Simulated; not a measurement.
# CrF6Mg, r2SCAN: a self-consistent calculation at fixed positions

Program: an electronic-structure code (development build), plane waves with its own PAW datasets. The cell is strained, with displaced atoms. It was generated, and needn't be a real material.

## Input

Lengths are in Å, energies in eV and positions fractional. Keys for the starting density, mixing and convergence are left out.

```yaml
crystal:
  lattice:
    - [5.17798, -0.003351, 0.002335]
    - [-2.591892, 4.486425, -0.001389]
    - [0.003943, -2.990051, 4.451298]
  atoms:
    - { symbol: Cr, position: [0.988967, 0.967288, 0.987627] }
    - { symbol: F, position: [0.258839, 0.934782, 0.796477] }
    - { symbol: F, position: [0.902384, 0.220974, 0.810891] }
    - { symbol: F, position: [0.72459, 0.583406, 0.807698] }
    - { symbol: F, position: [0.705593, 0.097693, 0.24392] }
    - { symbol: F, position: [0.137046, 0.878523, 0.195026] }
    - { symbol: F, position: [0.33106, 0.477461, 0.254853] }
    - { symbol: Mg, position: [0.436817, 0.016871, 0.505325] }
kpoints:
  mp_grid: { grid: [4, 5, 4], shift: [0.0, 0.5, 0.0] }
magnetization:
  spin_polarized: true
scf:
  occupations: { method: fermi_dirac }
hamiltonian:
  pseudopotentials: { kind: paw }
  xc: r2scan
basis:
  ecutwfc: 500
```

## Result

- Free energy: -10171.5088 eV per cell, -1271.4386 eV per atom (its zero depends on the PAW datasets)
- Energy extrapolated to zero smearing: -10171.4998 eV per cell
- Valence electrons: 66
- k-points at the start of the run: 42
- Spin: collinear
- Total spin moment of the cell: about 2.0 μB

Electrons near each atom are the smooth valence density's integral over a sphere (radii in Å: Cr 1.40, F 0.96, Mg 1.40). The spheres may overlap, only waves up to 11 Å⁻¹ are summed, and the values aren't ionic charges. The spin moments are the program's own, from other spheres that don't overlap.

| Atom | Electrons | Spin moment, μB |
|---|---|---|
| Cr 1 | 16.41 | 1.31 |
| F 2 | 6.82 | 0.05 |
| F 3 | 6.67 | -0.03 |
| F 4 | 7.06 | 0.03 |
| F 5 | 6.72 | 0.01 |
| F 6 | 6.85 | 0.01 |
| F 7 | 6.73 | -0.01 |
| Mg 8 | 9.57 | 0.00 |

Long-wave Fourier components of the smooth valence density, as its integral over the cell times exp(-iG·r), in electrons:

| h k l | d, Å | Re | Im |
|---|---|---|---|
| 0 0 1 | 4.451 | 11.5 | 0.14 |
| 1 -1 0 | 4.252 | 0.66 | -7.07 |
| 0 1 -1 | 4.252 | 4.90 | 4.35 |
| 1 0 0 | 4.250 | 6.54 | -2.99 |
| 1 -1 1 | 3.725 | 23.5 | -0.45 |
| 0 1 0 | 3.723 | 22.3 | 0.47 |
| 1 0 -1 | 3.720 | 26.4 | -0.86 |
| 1 0 1 | 2.678 | 11.2 | 7.76 |
| 0 1 -2 | 2.678 | 9.03 | 3.81 |
| 1 -1 -1 | 2.677 | 7.10 | -1.07 |
| 1 -2 1 | 2.591 | 3.79 | -0.92 |
| 2 -1 0 | 2.589 | 3.03 | 1.02 |
| 1 1 -1 | 2.588 | -3.85 | 4.12 |
| 1 -1 2 | 2.296 | 2.57 | -2.27 |

This state isn't known to be the ground state.
